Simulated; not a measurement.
# Ag4O4Ni2, PBE +U: a self-consistent calculation at fixed positions

Program: an electronic-structure code (development build), plane waves with its own PAW datasets. The cell matches entry 1528977 of the Crystallography Open Database, at 1.037 times its volume per atom.

## Input

Lengths are in Å, energies in eV and positions fractional. Keys for the starting density, mixing and convergence are left out.

```yaml
crystal:
  lattice:
    - [1.47505312, -0.85162318, 16.25532928]
    - [-1.47505312, 0.85162318, 8.12766464]
    - [1.47505312, 2.55486953, 0.0]
  atoms:
    - { symbol: Ag, position: [0.2137, 0.2137, 0.0] }
    - { symbol: Ag, position: [0.7137, 0.2137, 0.5] }
    - { symbol: Ag, position: [0.2863, 0.7863, 0.5] }
    - { symbol: Ag, position: [0.7863, 0.7863, 0.0] }
    - { symbol: O, position: [0.3762, 0.3762, 0.0] }
    - { symbol: O, position: [0.8762, 0.3762, 0.5] }
    - { symbol: O, position: [0.1238, 0.6238, 0.5] }
    - { symbol: O, position: [0.6238, 0.6238, 0.0] }
    - { symbol: Ni, position: [0.0, 0.0, 0.0] }
    - { symbol: Ni, position: [0.5, 0.0, 0.5] }
kpoints:
  mp_grid: { grid: [4, 7, 6], shift: [0.5, 0.0, 0.5] }
magnetization:
  spin_polarized: true
scf:
  occupations: { method: cold, width: 0.04 }
hamiltonian:
  pseudopotentials: { kind: paw }
  xc: pbe
  hubbard:
    projectors: all-electron-ortho-atomic
    sites: [{ species: Ni, l: d, u: 7.03, j: 0.57 }]
basis:
  ecutwfc: 420
```

## Result

- Free energy: -44301.4308 eV per cell, -4430.1431 eV per atom (its zero depends on the PAW datasets)
- Energy extrapolated to zero smearing: -44301.4308 eV per cell
- Valence electrons: 136
- k-points at the start of the run: 84 (the crystal's symmetry wasn't imposed)
- Spin: collinear
- Total spin moment of the cell: about -2.5 μB

Electrons near each atom are the smooth valence density's integral over a sphere (radii in Å: Ag 1.40, O 0.95, Ni 1.38). The spheres may overlap, only waves up to 11 Å⁻¹ are summed, and the values aren't ionic charges. The spin moments are the program's own, from other spheres that don't overlap.

| Atom | Electrons | Spin moment, μB |
|---|---|---|
| Ag 1 | 17.98 | 0.00 |
| Ag 2 | 17.98 | 0.00 |
| Ag 3 | 17.98 | 0.00 |
| Ag 4 | 17.98 | 0.00 |
| O 5 | 5.60 | 0.17 |
| O 6 | 5.60 | 0.17 |
| O 7 | 5.60 | 0.17 |
| O 8 | 5.60 | 0.17 |
| Ni 9 | 18.07 | -1.50 |
| Ni 10 | 18.07 | -1.50 |

Long-wave Fourier components of the smooth valence density, as its integral over the cell times exp(-iG·r), in electrons:

| h k l | d, Å | Re | Im |
|---|---|---|---|
| 2 1 0 | 8.128 | 5.19 | 0.00 |
| 4 2 0 | 4.064 | 17.4 | 0.00 |
| 6 3 0 | 2.709 | 54.2 | 0.00 |
| 1 0 -1 | 2.541 | 23.5 | 0.00 |
| 0 1 0 | 2.541 | 23.5 | 0.00 |
| 1 0 1 | 2.541 | 23.5 | 0.00 |
| 1 1 1 | 2.501 | -14.2 | 0.00 |
| 2 0 0 | 2.501 | -14.2 | 0.00 |
| 1 1 -1 | 2.501 | -14.2 | 0.00 |
| 3 1 -1 | 2.356 | 33.9 | 0.00 |
| 2 2 0 | 2.356 | 33.9 | 0.00 |
| 3 1 1 | 2.356 | 33.9 | 0.00 |
| 3 2 1 | 2.263 | 68.7 | 0.00 |
| 4 1 0 | 2.263 | 68.7 | 0.00 |

This state isn't known to be the ground state.
